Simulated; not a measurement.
# I4Cu4, BLYP: a self-consistent calculation at fixed positions

Program: an electronic-structure code (development build), plane waves with its own PAW datasets. The cell is a crystal's, with a point defect. It was generated, and needn't be a real material.

## Input

Lengths are in Å, energies in eV and positions fractional. Keys for the starting density, mixing and convergence are left out.

```yaml
crystal:
  lattice:
    - [4.375014, -0.076973, 0.070708]
    - [-0.076973, 4.327059, -0.079764]
    - [0.223176, -0.25176, 13.099966]
  atoms:
    - { symbol: I, position: [0.012051, 0.922073, 0.001699] }
    - { symbol: Cu, position: [0.53621, 0.019132, 0.5213] }
    - { symbol: Cu, position: [0.477836, 0.456708, 0.987647] }
    - { symbol: Cu, position: [0.975776, 0.560362, 0.514894] }
    - { symbol: Cu, position: [0.320053, 0.258744, 0.162456] }
    - { symbol: I, position: [0.238148, 0.251072, 0.643006] }
    - { symbol: I, position: [0.714123, 0.762487, 0.356621] }
    - { symbol: I, position: [0.74299, 0.741992, 0.842122] }
kpoints:
  mp_grid: { grid: [4, 4, 2], shift: [0.5, 0.0, 0.5] }
magnetization:
  spin_polarized: false
scf:
  occupations: { method: fermi_dirac }
  lower_state_search: "off"
hamiltonian:
  pseudopotentials: { kind: paw }
  xc: blyp
basis:
  ecutwfc: 420
```

## Result

- Free energy: -56656.3809 eV per cell, -7082.0476 eV per atom (its zero depends on the PAW datasets)
- Energy extrapolated to zero smearing: -56656.3774 eV per cell
- Valence electrons: 144
- k-points at the start of the run: 16
- Spin: not polarised

Electrons near each atom are the smooth valence density's integral over a sphere (radii in Å: I 1.40, Cu 1.40). The spheres may overlap, only waves up to 11 Å⁻¹ are summed, and the values aren't ionic charges.

| Atom | Electrons |
|---|---|
| I 1 | 15.13 |
| Cu 2 | 18.62 |
| Cu 3 | 18.30 |
| Cu 4 | 18.29 |
| Cu 5 | 18.11 |
| I 6 | 15.23 |
| I 7 | 15.12 |
| I 8 | 15.26 |

Long-wave Fourier components of the smooth valence density, as its integral over the cell times exp(-iG·r), in electrons:

| h k l | d, Å | Re | Im |
|---|---|---|---|
| 0 0 1 | 13.088 | -3.71 | 3.30 |
| 0 0 2 | 6.544 | 46.3 | -7.80 |
| 1 0 0 | 4.371 | -12.9 | 0.60 |
| 0 0 3 | 4.363 | -7.97 | 15.2 |
| 0 1 0 | 4.323 | -4.14 | 2.03 |
| 1 0 1 | 4.187 | -10.9 | -3.60 |
| 0 1 -1 | 4.150 | -2.34 | -2.94 |
| 1 0 -1 | 4.106 | -2.50 | -16.3 |
| 0 1 1 | 4.061 | -11.6 | -5.42 |
| 1 0 2 | 3.690 | -44.1 | 4.99 |
| 0 1 -2 | 3.670 | 42.8 | 10.3 |
| 1 0 -2 | 3.582 | 44.0 | 3.80 |
| 0 1 2 | 3.547 | -49.0 | 4.69 |
| 0 0 4 | 3.272 | 16.3 | -5.09 |

This state isn't known to be the ground state.
